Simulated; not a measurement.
# SnAuMg, HSE06: a self-consistent calculation at fixed positions

Program: an electronic-structure code (development build), plane waves with its own PAW datasets. The cell matches entry 7209392 of the Crystallography Open Database, at 0.999 times its volume per atom.

## Input

Lengths are in Å, energies in eV and positions fractional. Keys for the starting density, mixing and convergence are left out.

```yaml
crystal:
  lattice:
    - [0.0, 3.204298, 3.204298]
    - [3.204298, 0.0, 3.204298]
    - [3.204298, 3.204298, 0.0]
  atoms:
    - { symbol: Sn, position: [0.0, 0.0, 0.0] }
    - { symbol: Au, position: [0.25, 0.25, 0.25] }
    - { symbol: Mg, position: [0.5, 0.5, 0.5] }
kpoints:
  mp_grid: { grid: [3, 3, 3], shift: [0, 0, 0] }
magnetization:
  spin_polarized: false
scf:
  occupations: { method: fermi_dirac }
hamiltonian:
  pseudopotentials: { kind: paw }
  xc: hse06
basis:
  ecutwfc: 420
```

## Result

The hybrid ran on the mesh above. Its free energy and density were then corrected to a 5×5×5 mesh, by adding the change that a PBE run showed between the two meshes.

- Free energy: -21106.1369 eV per cell, -7035.3790 eV per atom (its zero depends on the PAW datasets)
- Valence electrons: 43
- k-points at the start of the run: 4
- Spin: not polarised

Electrons near each atom are the smooth valence density's integral over a sphere (radii in Å: Sn 1.40, Au 1.40, Mg 1.40). The spheres may overlap, only waves up to 11 Å⁻¹ are summed, and the values aren't ionic charges.

| Atom | Electrons |
|---|---|
| Sn 1 | 12.30 |
| Au 2 | 18.07 |
| Mg 3 | 8.96 |

Long-wave Fourier components of the smooth valence density, as its integral over the cell times exp(-iG·r), in electrons:

| h k l | d, Å | Re | Im |
|---|---|---|---|
| 0 1 0 | 3.700 | 1.84 | -13.7 |
| 1 0 0 | 3.700 | 1.84 | -13.7 |
| 0 0 1 | 3.700 | 1.84 | -13.7 |
| 1 1 1 | 3.700 | 1.84 | 13.7 |
| 0 1 1 | 3.204 | 3.47 | 0.00 |
| 1 0 1 | 3.204 | 3.47 | 0.00 |
| 1 1 0 | 3.204 | 3.47 | 0.00 |
| 1 -1 0 | 2.266 | 20.7 | 0.00 |
| 0 1 -1 | 2.266 | 20.7 | 0.00 |
| 1 0 -1 | 2.266 | 20.7 | 0.00 |
| 1 1 2 | 2.266 | 20.7 | 0.00 |
| 1 2 1 | 2.266 | 20.7 | 0.00 |
| 2 1 1 | 2.266 | 20.7 | 0.00 |
| 0 2 1 | 1.932 | -0.65 | 6.52 |

This state isn't known to be the ground state.
